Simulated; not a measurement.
# YSb, BLYP: a self-consistent calculation at fixed positions

Program: an electronic-structure code (development build), plane waves with its own PAW datasets. The cell is a known structure type with other elements put in, then strained and with its atoms displaced. It was generated, and needn't be a real material.

## Input

Lengths are in Å, energies in eV and positions fractional. Keys for the starting density, mixing and convergence are left out.

```yaml
crystal:
  lattice:
    - [-0.009363, 3.089565, 3.098924]
    - [3.095518, -0.006164, 3.095725]
    - [3.096981, 3.087829, -0.007626]
  atoms:
    - { symbol: "Y", position: [0.511717, 0.470619, 0.518313] }
    - { symbol: Sb, position: [0.003438, 0.974317, 0.961801] }
kpoints:
  mp_grid: { grid: [5, 5, 5], shift: [0.0, 0.0, 0.5] }
magnetization:
  spin_polarized: false
scf:
  occupations: { method: methfessel_paxton, width: 0.0107 }
  lower_state_search: "off"
hamiltonian:
  pseudopotentials: { kind: paw }
  xc: blyp
basis:
  ecutwfc: 420
```

## Result

- Free energy: -10364.6870 eV per cell, -5182.3435 eV per atom (its zero depends on the PAW datasets)
- Energy extrapolated to zero smearing: -10364.6870 eV per cell
- Valence electrons: 26
- k-points at the start of the run: 63
- Spin: not polarised

Electrons near each atom are the smooth valence density's integral over a sphere (radii in Å: Y 1.40, Sb 1.40). The spheres may overlap, only waves up to 11 Å⁻¹ are summed, and the values aren't ionic charges.

| Atom | Electrons |
|---|---|
| Y 1 | 8.85 |
| Sb 2 | 13.40 |

Long-wave Fourier components of the smooth valence density, as its integral over the cell times exp(-iG·r), in electrons:

| h k l | d, Å | Re | Im |
|---|---|---|---|
| 1 0 0 | 3.583 | 4.03 | 0.24 |
| 0 0 1 | 3.580 | 3.76 | 3.18 |
| 0 1 0 | 3.578 | 3.99 | 0.50 |
| 1 1 1 | 3.568 | 3.28 | 3.85 |
| 1 1 0 | 3.101 | 14.5 | 1.88 |
| 0 1 1 | 3.101 | 13.9 | 3.98 |
| 1 0 1 | 3.092 | 14.2 | 0.99 |
| 1 0 -1 | 2.197 | 9.66 | -1.53 |
| 1 -1 0 | 2.192 | 9.61 | -2.03 |
| 0 1 -1 | 2.191 | 9.67 | 0.49 |
| 1 2 1 | 2.189 | 8.85 | 3.93 |
| 2 1 1 | 2.188 | 9.40 | 2.00 |
| 1 1 2 | 2.187 | 8.60 | 3.34 |
| 1 -1 -1 | 1.872 | 2.36 | -1.79 |

This state isn't known to be the ground state.
